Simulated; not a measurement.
# PdCuC2O6, PBE: a self-consistent calculation at fixed positions

Program: an electronic-structure code (development build), plane waves with its own PAW datasets. The cell is a known structure type with other elements put in, at an estimated volume. It was generated, and needn't be a real material.

## Input

Lengths are in Å, energies in eV and positions fractional. Keys for the starting density, mixing and convergence are left out.

```yaml
crystal:
  lattice:
    - [2.31142955, 4.00351271, 0.0]
    - [-2.31142955, 4.00351271, 0.0]
    - [0.0, -2.66900509, 5.10008955]
  atoms:
    - { symbol: Pd, position: [0.5, 0.5, 0.5], spin: 1.0 }
    - { symbol: Cu, position: [0.0, 0.0, 0.0], spin: 1.0 }
    - { symbol: C, position: [0.26, 0.26, 0.78] }
    - { symbol: C, position: [0.74, 0.74, 0.22] }
    - { symbol: O, position: [0.51, 0.01, 0.78] }
    - { symbol: O, position: [0.26, 0.51, 0.78] }
    - { symbol: O, position: [0.01, 0.26, 0.78] }
    - { symbol: O, position: [0.49, 0.99, 0.22] }
    - { symbol: O, position: [0.74, 0.49, 0.22] }
    - { symbol: O, position: [0.99, 0.74, 0.22] }
kpoints:
  mp_grid: { grid: [5, 5, 4], shift: [0.5, 0.5, 0.0] }
magnetization:
  spin_polarized: true
scf:
  occupations: { method: gaussian, width: 0.0234 }
hamiltonian:
  pseudopotentials: { kind: paw }
  xc: pbe
basis:
  ecutwfc: 420
```

## Result

- Free energy: -17493.4708 eV per cell, -1749.3471 eV per atom (its zero depends on the PAW datasets)
- Energy extrapolated to zero smearing: -17493.4704 eV per cell
- Valence electrons: 81
- k-points at the start of the run: 51
- Spin: collinear
- Total spin moment of the cell: about 1.0 μB

Electrons near each atom are the smooth valence density's integral over a sphere (radii in Å: Pd 1.40, Cu 1.40, C 1.06, O 0.95). The spheres may overlap, only waves up to 11 Å⁻¹ are summed, and the values aren't ionic charges. The spin moments are the program's own, from other spheres that don't overlap.

| Atom | Electrons | Spin moment, μB |
|---|---|---|
| Pd 1 | 16.96 | 1.09 |
| Cu 2 | 18.60 | -0.43 |
| C 3 | 7.82 | 0.00 |
| C 4 | 7.82 | 0.00 |
| O 5 | 6.20 | 0.03 |
| O 6 | 6.20 | 0.02 |
| O 7 | 6.20 | 0.02 |
| O 8 | 6.20 | 0.03 |
| O 9 | 6.20 | 0.02 |
| O 10 | 6.20 | 0.02 |

Long-wave Fourier components of the smooth valence density, as its integral over the cell times exp(-iG·r), in electrons:

| h k l | d, Å | Re | Im |
|---|---|---|---|
| 0 0 1 | 5.100 | 9.13 | 0.00 |
| 0 1 0 | 3.873 | 1.38 | 0.00 |
| 1 0 0 | 3.873 | 1.38 | 0.00 |
| 1 1 -1 | 3.873 | 1.38 | 0.00 |
| 0 1 -1 | 3.547 | 14.0 | 0.00 |
| 1 0 -1 | 3.547 | 14.0 | 0.00 |
| 1 1 0 | 3.547 | 14.0 | 0.00 |
| 0 1 1 | 2.766 | 36.6 | 0.00 |
| 1 0 1 | 2.766 | 36.6 | 0.00 |
| 1 1 -2 | 2.766 | 36.6 | 0.00 |
| 0 0 2 | 2.550 | -2.00 | 0.00 |
| 0 1 -2 | 2.431 | 0.10 | 0.00 |
| 1 0 -2 | 2.431 | 0.10 | 0.00 |
| 1 1 1 | 2.431 | 0.10 | 0.00 |

This state isn't known to be the ground state.
